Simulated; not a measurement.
# Ti2O4, a composed functional: a self-consistent calculation at fixed positions

Program: an electronic-structure code (development build), plane waves with its own PAW datasets. The cell is strained, with displaced atoms. It was generated, and needn't be a real material.

## Input

Lengths are in Å, energies in eV and positions fractional. Keys for the starting density, mixing and convergence are left out.

```yaml
crystal:
  lattice:
    - [-1.88956998, 1.83861505, 4.75424046]
    - [1.86268608, -2.01164104, 4.81232848]
    - [1.91688473, 2.03895579, -4.8230142]
  atoms:
    - { symbol: Ti, position: [0.99869534, 0.99705361, 0.99005908] }
    - { symbol: Ti, position: [0.76337794, 0.27142465, 0.5197509] }
    - { symbol: O, position: [0.19412653, 0.17467905, 0.01514472] }
    - { symbol: O, position: [0.93713966, 0.42700758, 0.51912427] }
    - { symbol: O, position: [0.5805426, 0.08708633, 0.51118578] }
    - { symbol: O, position: [0.79619153, 0.81810404, 0.97434944] }
kpoints:
  mp_grid: { grid: [3, 3, 4], shift: [0, 0, 0] }
magnetization:
  spin_polarized: false
scf:
  occupations: { method: fermi_dirac }
hamiltonian:
  pseudopotentials: { kind: paw }
  xc:
    exchange: pbe
    correlation: pbe
    exx: { coeff: 0.271, omega: 0.166 }
basis:
  ecutwfc: 420
```

## Result

The hybrid ran on the mesh above. Its free energy and density were then corrected to a 5×5×7 mesh, by adding the change that a PBE run showed between the two meshes.

- Free energy: -7270.6297 eV per cell, -1211.7716 eV per atom (its zero depends on the PAW datasets)
- Valence electrons: 48
- k-points at the start of the run: 19
- Spin: not polarised

Electrons near each atom are the smooth valence density's integral over a sphere (radii in Å: Ti 1.40, O 0.95). The spheres may overlap, only waves up to 11 Å⁻¹ are summed, and the values aren't ionic charges.

| Atom | Electrons |
|---|---|
| Ti 1 | 12.67 |
| Ti 2 | 13.32 |
| O 3 | 5.94 |
| O 4 | 6.07 |
| O 5 | 5.91 |
| O 6 | 5.94 |

Long-wave Fourier components of the smooth valence density, as its integral over the cell times exp(-iG·r), in electrons:

| h k l | d, Å | Re | Im |
|---|---|---|---|
| 1 1 -1 | 4.781 | -0.70 | 0.34 |
| 0 1 -1 | 3.637 | 13.4 | 12.8 |
| 1 0 0 | 3.548 | 11.9 | 12.5 |
| 1 0 -1 | 3.521 | 12.8 | -12.9 |
| 0 1 0 | 3.508 | 11.0 | -12.3 |
| 0 0 1 | 2.725 | -0.01 | 2.35 |
| 1 -1 0 | 2.687 | -0.07 | -0.25 |
| 1 2 -2 | 2.506 | -2.96 | 1.38 |
| 2 1 -2 | 2.443 | -1.11 | -2.49 |
| 1 2 -1 | 2.430 | -0.71 | -2.42 |
| 2 1 -1 | 2.420 | -1.99 | 1.33 |
| 1 1 -2 | 2.397 | 3.70 | -0.73 |
| 2 2 -2 | 2.390 | 6.73 | -1.53 |
| 0 2 -1 | 2.364 | 3.77 | -1.08 |

This state isn't known to be the ground state.
